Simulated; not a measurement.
# Ba2CaTeI5, PBE: a self-consistent calculation at fixed positions

Program: an electronic-structure code (development build), plane waves with its own PAW datasets. The cell is a crystal's, with a point defect. It was generated, and needn't be a real material.

## Input

Lengths are in Å, energies in eV and positions fractional. Keys for the starting density, mixing and convergence are left out.

```yaml
crystal:
  lattice:
    - [0.088427, 5.313286, 5.391631]
    - [5.405014, -0.017848, 5.497907]
    - [5.308876, 5.323423, 0.07829]
  atoms:
    - { symbol: Ba, position: [0.21594, 0.266044, 0.283294] }
    - { symbol: Ba, position: [0.765177, 0.730718, 0.765326] }
    - { symbol: Ca, position: [0.987838, 0.991338, 0.055019] }
    - { symbol: Te, position: [0.489489, 0.482902, 0.506143] }
    - { symbol: I, position: [0.723684, 0.279177, 0.2701] }
    - { symbol: I, position: [0.291659, 0.7335, 0.245205] }
    - { symbol: I, position: [0.286757, 0.704025, 0.743046] }
    - { symbol: I, position: [0.247535, 0.254709, 0.721477] }
    - { symbol: I, position: [0.694908, 0.753958, 0.262944] }
kpoints:
  mp_grid: { grid: [3, 3, 3], shift: [0.5, 0.5, 0.5] }
magnetization:
  spin_polarized: false
scf:
  occupations: { method: fermi_dirac }
  lower_state_search: "off"
hamiltonian:
  pseudopotentials: { kind: paw }
  xc: pbe
basis:
  ecutwfc: 420
```

## Result

- Free energy: -58255.7402 eV per cell, -6472.8600 eV per atom (its zero depends on the PAW datasets)
- Energy extrapolated to zero smearing: -58255.6125 eV per cell
- Valence electrons: 131
- k-points at the start of the run: 14
- Spin: not polarised

Electrons near each atom are the smooth valence density's integral over a sphere (radii in Å: Ba 1.40, Ca 1.40, Te 1.40, I 1.40). The spheres may overlap, only waves up to 11 Å⁻¹ are summed, and the values aren't ionic charges.

| Atom | Electrons |
|---|---|
| Ba 1 | 7.35 |
| Ba 2 | 7.36 |
| Ca 3 | 8.80 |
| Te 4 | 15.06 |
| I 5 | 15.47 |
| I 6 | 15.44 |
| I 7 | 15.32 |
| I 8 | 15.32 |
| I 9 | 15.30 |

Long-wave Fourier components of the smooth valence density, as its integral over the cell times exp(-iG·r), in electrons:

| h k l | d, Å | Re | Im |
|---|---|---|---|
| 0 1 0 | 6.259 | -15.5 | 13.3 |
| 1 1 1 | 6.232 | -11.8 | -18.4 |
| 0 0 1 | 6.112 | -12.5 | -16.9 |
| 1 0 0 | 6.097 | -17.4 | -14.9 |
| 1 1 0 | 5.403 | 22.3 | -3.58 |
| 1 0 1 | 5.327 | 49.2 | 7.06 |
| 0 1 1 | 5.310 | 23.1 | 2.71 |
| 1 2 1 | 3.854 | -6.94 | -4.35 |
| 0 1 -1 | 3.803 | 14.5 | 9.17 |
| 2 1 1 | 3.784 | 17.8 | -4.67 |
| 1 -1 0 | 3.763 | 17.2 | 11.1 |
| 1 1 2 | 3.759 | 13.7 | 3.70 |
| 1 0 -1 | 3.724 | -7.90 | -0.78 |
| 1 2 0 | 3.285 | -4.85 | 9.19 |

This state isn't known to be the ground state.
